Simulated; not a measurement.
# OsHf, PBE: a self-consistent calculation at fixed positions

Program: an electronic-structure code (development build), plane waves with its own PAW datasets. The cell matches entry 1523505 of the Crystallography Open Database, at 0.986 times its volume per atom.

## Input

Lengths are in Å, energies in eV and positions fractional. Keys for the starting density, mixing and convergence are left out.

```yaml
crystal:
  lattice:
    - [3.22414, 0.0, 0.0]
    - [0.0, 3.22414, 0.0]
    - [0.0, 0.0, 3.22414]
  atoms:
    - { symbol: Os, position: [0.5, 0.5, 0.5] }
    - { symbol: Hf, position: [0.0, 0.0, 0.0] }
kpoints:
  mp_grid: { grid: [6, 6, 6], shift: [0.5, 0.5, 0.5] }
magnetization:
  spin_polarized: false
scf:
  occupations: { method: fermi_dirac }
  lower_state_search: "off"
hamiltonian:
  pseudopotentials: { kind: paw }
  xc: pbe
basis:
  ecutwfc: 420
```

## Result

- Free energy: -27107.2203 eV per cell, -13553.6102 eV per atom (its zero depends on the PAW datasets)
- Energy extrapolated to zero smearing: -27107.2161 eV per cell
- Valence electrons: 42
- k-points at the start of the run: 10
- Spin: not polarised

Electrons near each atom are the smooth valence density's integral over a sphere (radii in Å: Os 1.40, Hf 1.40). The spheres may overlap, only waves up to 11 Å⁻¹ are summed, and the values aren't ionic charges.

| Atom | Electrons |
|---|---|
| Os 1 | 14.99 |
| Hf 2 | 24.27 |

Long-wave Fourier components of the smooth valence density, as its integral over the cell times exp(-iG·r), in electrons:

| h k l | d, Å | Re | Im |
|---|---|---|---|
| 0 0 1 | 3.224 | 8.44 | 0.00 |
| 0 1 0 | 3.224 | 8.44 | 0.00 |
| 1 0 0 | 3.224 | 8.44 | 0.00 |
| 0 1 1 | 2.280 | 20.3 | 0.00 |
| 0 1 -1 | 2.280 | 20.3 | 0.00 |
| 1 0 1 | 2.280 | 20.3 | 0.00 |
| 1 0 -1 | 2.280 | 20.3 | 0.00 |
| 1 1 0 | 2.280 | 20.3 | 0.00 |
| 1 -1 0 | 2.280 | 20.3 | 0.00 |
| 1 1 1 | 1.861 | 6.75 | 0.00 |
| 1 1 -1 | 1.861 | 6.75 | 0.00 |
| 1 -1 1 | 1.861 | 6.75 | 0.00 |
| 1 -1 -1 | 1.861 | 6.75 | 0.00 |
| 0 0 2 | 1.612 | 12.0 | 0.00 |

This state isn't known to be the ground state.
